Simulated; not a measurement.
# RhF6O2, a composed functional: a self-consistent calculation at fixed positions

Program: an electronic-structure code (development build), plane waves with its own PAW datasets. The cell is strained, with displaced atoms. It was generated, and needn't be a real material.

## Input

Lengths are in Å, energies in eV and positions fractional. Keys for the starting density, mixing and convergence are left out.

```yaml
crystal:
  lattice:
    - [4.976151, -0.127245, -0.079761]
    - [0.936604, 4.751818, 0.041158]
    - [-0.074531, 1.033453, 4.765199]
  atoms:
    - { symbol: Rh, position: [0.999225, 0.998286, 0.001763] }
    - { symbol: F, position: [0.094124, 0.233304, 0.688326] }
    - { symbol: F, position: [0.912296, 0.7676, 0.317333] }
    - { symbol: O, position: [0.536257, 0.570222, 0.551551] }
    - { symbol: O, position: [0.463754, 0.42297, 0.44864] }
    - { symbol: F, position: [0.225015, 0.686288, 0.89642] }
    - { symbol: F, position: [0.773306, 0.30673, 0.097524] }
    - { symbol: F, position: [0.296745, 0.048056, 0.195338] }
    - { symbol: F, position: [0.710335, 0.955854, 0.805687] }
kpoints:
  mp_grid: { grid: [4, 4, 4], shift: [0.0, 0.5, 0.5] }
magnetization:
  spin_polarized: false
scf:
  occupations: { method: fermi_dirac }
  lower_state_search: "off"
hamiltonian:
  pseudopotentials: { kind: paw }
  xc: { exchange: r2scan, correlation: pbe }
basis:
  ecutwfc: 500
```

## Result

- Free energy: -12396.0484 eV per cell, -1377.3387 eV per atom (its zero depends on the PAW datasets)
- Energy extrapolated to zero smearing: -12395.8404 eV per cell
- Valence electrons: 71
- k-points at the start of the run: 32
- Spin: not polarised

Electrons near each atom are the smooth valence density's integral over a sphere (radii in Å: Rh 1.40, F 0.96, O 0.95). The spheres may overlap, only waves up to 11 Å⁻¹ are summed, and the values aren't ionic charges.

| Atom | Electrons |
|---|---|
| Rh 1 | 17.92 |
| F 2 | 6.74 |
| F 3 | 6.74 |
| O 4 | 6.34 |
| O 5 | 6.34 |
| F 6 | 6.69 |
| F 7 | 6.71 |
| F 8 | 6.75 |
| F 9 | 6.78 |

Long-wave Fourier components of the smooth valence density, as its integral over the cell times exp(-iG·r), in electrons:

| h k l | d, Å | Re | Im |
|---|---|---|---|
| 1 0 0 | 4.894 | 13.0 | -0.09 |
| 0 0 1 | 4.751 | 13.5 | 0.13 |
| 0 1 0 | 4.655 | 13.2 | -0.31 |
| 0 1 1 | 3.771 | 19.3 | -0.52 |
| 1 1 0 | 3.724 | 17.5 | 0.95 |
| 1 0 -1 | 3.544 | 14.9 | 0.09 |
| 1 0 1 | 3.288 | 16.9 | 0.34 |
| 1 1 1 | 3.120 | 11.0 | 0.13 |
| 1 -1 0 | 3.105 | 15.0 | -0.18 |
| 0 1 -1 | 3.007 | 17.2 | 0.20 |
| 1 -1 -1 | 2.870 | 11.2 | 0.37 |
| 1 1 -1 | 2.772 | 12.4 | 0.02 |
| 2 0 0 | 2.447 | 1.56 | 0.20 |
| 1 -1 1 | 2.393 | -25.0 | 0.43 |

This state isn't known to be the ground state.
